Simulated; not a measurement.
# Co4Cr4Er4, r2SCAN: a self-consistent calculation at fixed positions

Program: an electronic-structure code (development build), plane waves with its own PAW datasets. The cell is a known structure type with other elements put in, at an estimated volume. It was generated, and needn't be a real material.

## Input

Lengths are in Å, energies in eV and positions fractional. Keys for the starting density, mixing and convergence are left out.

```yaml
crystal:
  lattice:
    - [6.71299882, 0.0, 0.0]
    - [0.0, 4.18780198, 0.0]
    - [0.0, 0.0, 6.71973741]
  atoms:
    - { symbol: Co, position: [0.803, 0.25, 0.608] }
    - { symbol: Co, position: [0.697, 0.75, 0.108] }
    - { symbol: Co, position: [0.303, 0.25, 0.892] }
    - { symbol: Co, position: [0.197, 0.75, 0.392] }
    - { symbol: Cr, position: [0.169, 0.25, 0.576] }
    - { symbol: Cr, position: [0.331, 0.75, 0.076] }
    - { symbol: Cr, position: [0.669, 0.25, 0.924] }
    - { symbol: Cr, position: [0.831, 0.75, 0.424] }
    - { symbol: Er, position: [0.014, 0.25, 0.183] }
    - { symbol: Er, position: [0.486, 0.75, 0.683] }
    - { symbol: Er, position: [0.514, 0.25, 0.317] }
    - { symbol: Er, position: [0.986, 0.75, 0.817] }
kpoints:
  mp_grid: { grid: [3, 4, 3], shift: [0.5, 0.5, 0.5] }
magnetization:
  spin_polarized: false
scf:
  occupations: { method: fermi_dirac }
  lower_state_search: standard
hamiltonian:
  pseudopotentials: { kind: paw }
  xc: r2scan
basis:
  ecutwfc: 500
```

## Result

- Free energy: -82438.1701 eV per cell, -6869.8475 eV per atom (its zero depends on the PAW datasets)
- Energy extrapolated to zero smearing: -82437.3383 eV per cell
- Valence electrons: 212
- k-points at the start of the run: 8
- Spin: not polarised

Electrons near each atom are the smooth valence density's integral over a sphere (radii in Å: Co 1.39, Cr 1.40, Er 1.40). The spheres may overlap, only waves up to 11 Å⁻¹ are summed, and the values aren't ionic charges.

| Atom | Electrons |
|---|---|
| Co 1 | 17.02 |
| Co 2 | 17.02 |
| Co 3 | 17.02 |
| Co 4 | 17.02 |
| Cr 5 | 13.58 |
| Cr 6 | 13.58 |
| Cr 7 | 13.58 |
| Cr 8 | 13.58 |
| Er 9 | 20.20 |
| Er 10 | 20.20 |
| Er 11 | 20.20 |
| Er 12 | 20.20 |

Long-wave Fourier components of the smooth valence density, as its integral over the cell times exp(-iG·r), in electrons:

| h k l | d, Å | Re | Im |
|---|---|---|---|
| 1 0 1 | 4.749 | -5.98 | 0.00 |
| 1 0 -1 | 4.749 | -5.98 | 0.00 |
| 0 1 1 | 3.554 | -5.22 | 0.00 |
| 0 1 -1 | 3.554 | 5.22 | 0.00 |
| 0 0 2 | 3.360 | -7.04 | 0.00 |
| 2 0 0 | 3.357 | -1.96 | 0.00 |
| 1 1 1 | 3.141 | -10.3 | 0.00 |
| 1 1 -1 | 3.141 | -10.3 | 0.00 |
| 1 -1 1 | 3.141 | 10.3 | 0.00 |
| 1 -1 -1 | 3.141 | 10.3 | 0.00 |
| 1 0 2 | 3.005 | 16.2 | 0.00 |
| 1 0 -2 | 3.005 | -16.2 | 0.00 |
| 2 0 1 | 3.003 | -14.2 | 0.00 |
| 2 0 -1 | 3.003 | 14.2 | 0.00 |

This state isn't known to be the ground state.
